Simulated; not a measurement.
# Sb2Au2Lu2, r2SCAN with spin-orbit coupling: a self-consistent calculation at fixed positions

Program: an electronic-structure code (development build), plane waves with its own PAW datasets. The cell is a known structure type with other elements put in, at an estimated volume. It was generated, and needn't be a real material.

## Input

Lengths are in Å, energies in eV and positions fractional. Keys for the starting density, mixing and convergence are left out.

```yaml
crystal:
  lattice:
    - [2.228524, 3.859915, 0.0]
    - [-2.228524, 3.859915, 0.0]
    - [0.0, 0.0, 8.100775]
  atoms:
    - { symbol: Sb, position: [0.3333, 0.3334, 0.25] }
    - { symbol: Sb, position: [0.6666, 0.6667, 0.75] }
    - { symbol: Au, position: [0.3333, 0.3334, 0.75] }
    - { symbol: Au, position: [0.6666, 0.6667, 0.25] }
    - { symbol: Lu, position: [0.0, 0.0, 0.0] }
    - { symbol: Lu, position: [0.0, 0.0, 0.5] }
kpoints:
  mp_grid: { grid: [5, 5, 3], shift: [0.0, 0.0, 0.5] }
magnetization:
  noncollinear: true
  spin_orbit: true
scf:
  occupations: { method: fermi_dirac }
hamiltonian:
  pseudopotentials: { kind: paw_fr }
  xc: r2scan
basis:
  ecutwfc: 500
```

## Result

- Free energy: -68695.2633 eV per cell, -11449.2106 eV per atom (its zero depends on the PAW datasets)
- Energy extrapolated to zero smearing: -68695.2136 eV per cell
- Valence electrons: 118
- k-points at the start of the run: 18
- Spin: spinor wavefunctions, with every site's spin moment under 0.01 μB

Electrons near each atom are the smooth valence density's integral over a sphere (radii in Å: Sb 1.40, Au 1.40, Lu 1.40). The spheres may overlap, only waves up to 11 Å⁻¹ are summed, and the values aren't ionic charges.

| Atom | Electrons |
|---|---|
| Sb 1 | 13.41 |
| Sb 2 | 13.41 |
| Au 3 | 18.14 |
| Au 4 | 18.14 |
| Lu 5 | 22.73 |
| Lu 6 | 22.73 |

Long-wave Fourier components of the smooth valence density, as its integral over the cell times exp(-iG·r), in electrons:

| h k l | d, Å | Re | Im |
|---|---|---|---|
| 0 0 2 | 4.050 | -11.0 | 0.00 |
| 1 0 0 | 3.860 | 14.0 | -0.01 |
| 0 1 0 | 3.860 | 14.0 | 0.01 |
| 1 1 0 | 3.860 | 14.0 | 0.00 |
| 1 0 1 | 3.485 | 5.59 | 0.00 |
| 1 0 -1 | 3.485 | -5.59 | 0.00 |
| 0 1 1 | 3.485 | 5.59 | 0.00 |
| 0 1 -1 | 3.485 | -5.59 | 0.00 |
| 1 1 1 | 3.485 | -5.59 | 0.00 |
| 1 1 -1 | 3.485 | 5.59 | 0.00 |
| 0 1 2 | 2.794 | 52.0 | -0.01 |
| 0 1 -2 | 2.794 | 52.0 | -0.01 |
| 1 0 2 | 2.794 | 52.0 | 0.01 |
| 1 0 -2 | 2.794 | 52.0 | 0.01 |

This state isn't known to be the ground state.
